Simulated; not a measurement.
# Cu2Yb2Ge2, PBE: a self-consistent calculation at fixed positions

Program: an electronic-structure code (development build), plane waves with its own PAW datasets. The cell matches entry 1535248 of the Crystallography Open Database, at 0.991 times its volume per atom.

## Input

Lengths are in Å, energies in eV and positions fractional. Keys for the starting density, mixing and convergence are left out.

```yaml
crystal:
  lattice:
    - [4.20050233, 0.0, 0.0]
    - [-2.10025117, 3.6377371, 0.0]
    - [0.0, 0.0, 7.01711979]
  atoms:
    - { symbol: Cu, position: [0.3333, 0.6667, 0.7119] }
    - { symbol: Cu, position: [0.6666, 0.3333, 0.2119] }
    - { symbol: Yb, position: [0.0, 0.0, 0.0] }
    - { symbol: Yb, position: [0.0, 0.0, 0.5] }
    - { symbol: Ge, position: [0.3333, 0.6667, 0.2752] }
    - { symbol: Ge, position: [0.6666, 0.3333, 0.7752] }
kpoints:
  mp_grid: { grid: [5, 5, 3], shift: [0.0, 0.0, 0.5] }
magnetization:
  spin_polarized: true
scf:
  occupations: { method: fermi_dirac }
hamiltonian:
  pseudopotentials: { kind: paw }
  xc: pbe
basis:
  ecutwfc: 420
```

## Result

- Free energy: -49433.4067 eV per cell, -8238.9011 eV per atom (its zero depends on the PAW datasets)
- Energy extrapolated to zero smearing: -49433.2532 eV per cell
- Valence electrons: 114
- k-points at the start of the run: 24
- Spin: collinear, with every site's spin moment under 0.01 μB

Electrons near each atom are the smooth valence density's integral over a sphere (radii in Å: Cu 1.40, Yb 1.40, Ge 1.40). The spheres may overlap, only waves up to 11 Å⁻¹ are summed, and the values aren't ionic charges.

| Atom | Electrons |
|---|---|
| Cu 1 | 18.77 |
| Cu 2 | 18.77 |
| Yb 3 | 22.12 |
| Yb 4 | 22.12 |
| Ge 5 | 13.20 |
| Ge 6 | 13.20 |

Long-wave Fourier components of the smooth valence density, as its integral over the cell times exp(-iG·r), in electrons:

| h k l | d, Å | Re | Im |
|---|---|---|---|
| 1 0 0 | 3.638 | 9.85 | -0.01 |
| 1 -1 0 | 3.638 | 9.85 | -0.01 |
| 0 1 0 | 3.638 | 9.87 | 0.00 |
| 0 0 2 | 3.509 | -11.8 | -7.72 |
| 1 0 1 | 3.230 | 8.01 | 8.98 |
| 1 0 -1 | 3.230 | -8.01 | 8.97 |
| 1 -1 1 | 3.230 | -8.01 | -8.98 |
| 1 -1 -1 | 3.230 | 8.01 | -8.97 |
| 0 1 1 | 3.230 | -8.01 | -8.97 |
| 0 1 -1 | 3.230 | 8.01 | -8.97 |
| 1 0 2 | 2.525 | 49.3 | 3.41 |
| 1 0 -2 | 2.525 | 49.3 | -3.40 |
| 1 -1 2 | 2.525 | 49.3 | 3.41 |
| 1 -1 -2 | 2.525 | 49.3 | -3.40 |

This state isn't known to be the ground state.
